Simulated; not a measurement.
# TiPbO3, r2SCAN +U: a self-consistent calculation at fixed positions

Program: an electronic-structure code (development build), plane waves with its own PAW datasets. The cell is strained, with displaced atoms. It was generated, and needn't be a real material.

## Input

Lengths are in Å, energies in eV and positions fractional. Keys for the starting density, mixing and convergence are left out.

```yaml
crystal:
  lattice:
    - [3.734617, 0.078984, -0.052565]
    - [0.078984, 3.986005, -0.025435]
    - [-0.055944, -0.027069, 4.258645]
  atoms:
    - { symbol: Ti, position: [0.99483, 0.002868, 0.034234] }
    - { symbol: Pb, position: [0.506005, 0.500878, 0.505808] }
    - { symbol: O, position: [0.999219, 0.005402, 0.607152] }
    - { symbol: O, position: [0.500326, 0.002903, 0.115937] }
    - { symbol: O, position: [0.994474, 0.497507, 0.108559] }
kpoints:
  mp_grid: { grid: [5, 5, 4], shift: [0.5, 0.5, 0.0] }
magnetization:
  spin_polarized: true
scf:
  occupations: { method: fermi_dirac }
hamiltonian:
  pseudopotentials: { kind: paw }
  xc: r2scan
  hubbard:
    projectors: all-electron-ortho-atomic
    sites: [{ species: Ti, l: d, u_eff: 1.6 }]
basis:
  ecutwfc: 500
```

## Result

- Free energy: -16134.3756 eV per cell, -3226.8751 eV per atom (its zero depends on the PAW datasets)
- Energy extrapolated to zero smearing: -16134.3756 eV per cell
- Valence electrons: 44
- k-points at the start of the run: 51
- Spin: collinear, with every site's spin moment under 0.01 μB

Electrons near each atom are the smooth valence density's integral over a sphere (radii in Å: Ti 1.40, Pb 1.40, O 0.95). The spheres may overlap, only waves up to 11 Å⁻¹ are summed, and the values aren't ionic charges.

| Atom | Electrons |
|---|---|
| Ti 1 | 11.94 |
| Pb 2 | 11.81 |
| O 3 | 5.71 |
| O 4 | 5.80 |
| O 5 | 5.73 |

Eigenvalues of the Hubbard occupation matrices (spin up; spin down):

- Ti 1 3d: 0.16 0.18 0.20 0.27 0.29; 0.16 0.18 0.20 0.27 0.29

Long-wave Fourier components of the smooth valence density, as the integral over the cell of the density times exp(-iG·r), in electrons:

| h k l | d, Å | Re | Im |
|---|---|---|---|
| 0 0 1 | 4.257 | 2.78 | -5.02 |
| 0 1 0 | 3.983 | 4.30 | -0.46 |
| 1 0 0 | 3.731 | 4.28 | 0.82 |
| 0 1 -1 | 2.926 | 10.5 | -1.03 |
| 0 1 1 | 2.892 | 10.3 | 0.69 |
| 1 0 -1 | 2.844 | 10.3 | -1.11 |
| 1 1 0 | 2.780 | 9.22 | -0.46 |
| 1 0 1 | 2.769 | 10.3 | 1.21 |
| 1 -1 0 | 2.670 | 8.83 | 0.14 |
| 1 1 -1 | 2.358 | -8.60 | -5.89 |
| 1 1 1 | 2.298 | -8.24 | 6.33 |
| 1 -1 -1 | 2.273 | -8.05 | -5.72 |
| 1 -1 1 | 2.250 | -8.12 | 6.12 |
| 0 0 2 | 2.129 | 11.2 | -12.3 |

This state isn't known to be the ground state.
